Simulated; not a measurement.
# Cu2Se2, PBE with spin-orbit coupling: a self-consistent calculation at fixed positions

Program: an electronic-structure code (development build), plane waves with its own PAW datasets. The cell is a known structure type with other elements put in, at an estimated volume. It was generated, and needn't be a real material.

## Input

Lengths are in Å, energies in eV and positions fractional. Keys for the starting density, mixing and convergence are left out.

```yaml
crystal:
  lattice:
    - [1.965916, 3.405066, 0.0]
    - [-1.965916, 3.405066, 0.0]
    - [0.0, 0.0, 6.416792]
  atoms:
    - { symbol: Cu, position: [0.66667, 0.66666, 0.0], spin: 1, spin_axis: [0.0, 0.0, 1.0] }
    - { symbol: Cu, position: [0.33334, 0.33333, 0.5], spin: 1, spin_axis: [0.0, 0.0, 1.0] }
    - { symbol: Se, position: [0.66667, 0.66666, 0.375] }
    - { symbol: Se, position: [0.33334, 0.33333, 0.875] }
kpoints:
  mp_grid: { grid: [5, 5, 3], shift: [0.0, 0.0, 0.5] }
magnetization:
  noncollinear: true
  spin_orbit: true
scf:
  occupations: { method: cold, width: 0.1808 }
hamiltonian:
  pseudopotentials: { kind: paw_fr }
  xc: pbe
basis:
  ecutwfc: 420
```

## Result

- Free energy: -24190.0317 eV per cell, -6047.5079 eV per atom (its zero depends on the PAW datasets)
- Energy extrapolated to zero smearing: -24190.0406 eV per cell
- Valence electrons: 70
- k-points at the start of the run: 10
- Spin: spinor wavefunctions, with every site's spin moment under 0.01 μB

Electrons near each atom are the smooth valence density's integral over a sphere (radii in Å: Cu 1.40, Se 1.40). The spheres may overlap, only waves up to 11 Å⁻¹ are summed, and the values aren't ionic charges.

| Atom | Electrons |
|---|---|
| Cu 1 | 18.56 |
| Cu 2 | 18.56 |
| Se 3 | 15.05 |
| Se 4 | 15.05 |

Long-wave Fourier components of the smooth valence density, as its integral over the cell times exp(-iG·r), in electrons:

| h k l | d, Å | Re | Im |
|---|---|---|---|
| 1 1 0 | 3.405 | -27.0 | 0.00 |
| 0 1 0 | 3.405 | -27.0 | 0.00 |
| 1 0 0 | 3.405 | -27.0 | 0.00 |
| 0 0 2 | 3.208 | 29.9 | 22.6 |
| 1 0 1 | 3.008 | 13.3 | 11.9 |
| 1 0 -1 | 3.008 | -13.3 | 11.9 |
| 1 1 1 | 3.008 | -13.3 | -11.9 |
| 1 1 -1 | 3.008 | 13.3 | -11.9 |
| 0 1 1 | 3.008 | 13.3 | 11.9 |
| 0 1 -1 | 3.008 | -13.3 | 11.9 |
| 1 0 2 | 2.335 | -12.7 | -8.98 |
| 1 0 -2 | 2.335 | -12.7 | 8.98 |
| 1 1 2 | 2.335 | -12.7 | -8.98 |
| 1 1 -2 | 2.335 | -12.7 | 8.98 |

This state isn't known to be the ground state.
